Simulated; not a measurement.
# TbP, a composed functional: a self-consistent calculation at fixed positions

Program: an electronic-structure code (development build), plane waves with its own PAW datasets. The cell is a known structure type with other elements put in, at an estimated volume. It was generated, and needn't be a real material.

## Input

Lengths are in Å, energies in eV and positions fractional. Keys for the starting density, mixing and convergence are left out.

```yaml
crystal:
  lattice:
    - [0.0, 2.817448, 2.817448]
    - [2.817448, 0.0, 2.817448]
    - [2.817448, 2.817448, 0.0]
  atoms:
    - { symbol: Tb, position: [0.0, 0.0, 0.0] }
    - { symbol: P, position: [0.5, 0.5, 0.5] }
kpoints:
  mp_grid: { grid: [3, 3, 3], shift: [0, 0, 0] }
magnetization:
  spin_polarized: false
scf:
  occupations: { method: fermi_dirac, width: 0.0494 }
hamiltonian:
  pseudopotentials: { kind: paw }
  xc: { exchange: pbesol, correlation: pbesol, exx: { coeff: 0.317 } }
basis:
  ecutwfc: 420
```

## Result

The hybrid ran on the mesh above. Its free energy and density were then corrected to a 6×6×6 mesh, by adding the change that a PBEsol run showed between the two meshes.

- Free energy: -10617.5473 eV per cell, -5308.7737 eV per atom (its zero depends on the PAW datasets)
- Valence electrons: 24
- Spin: not polarised

Electrons near each atom are the smooth valence density's integral over a sphere (radii in Å: Tb 1.40, P 1.39). The spheres may overlap, only waves up to 11 Å⁻¹ are summed, and the values aren't ionic charges.

| Atom | Electrons |
|---|---|
| Tb 1 | 16.68 |
| P 2 | 4.74 |

Long-wave Fourier components of the smooth valence density, as its integral over the cell times exp(-iG·r), in electrons:

| h k l | d, Å | Re | Im |
|---|---|---|---|
| 0 0 1 | 3.253 | 9.95 | 0.00 |
| 0 1 0 | 3.253 | 9.95 | 0.00 |
| 1 0 0 | 3.253 | 9.95 | 0.00 |
| 1 1 1 | 3.253 | 9.95 | 0.00 |
| 0 1 1 | 2.817 | 12.5 | 0.00 |
| 1 0 1 | 2.817 | 12.5 | 0.00 |
| 1 1 0 | 2.817 | 12.5 | 0.00 |
| 0 1 -1 | 1.992 | 7.81 | 0.00 |
| 1 0 -1 | 1.992 | 7.81 | 0.00 |
| 1 1 2 | 1.992 | 7.81 | 0.00 |
| 1 2 1 | 1.992 | 7.81 | 0.00 |
| 1 -1 0 | 1.992 | 7.81 | 0.00 |
| 2 1 1 | 1.992 | 7.81 | 0.00 |
| 0 1 2 | 1.699 | 6.06 | 0.00 |

A later search on this cell and these settings reached a lower state, so the state above isn't the ground state.
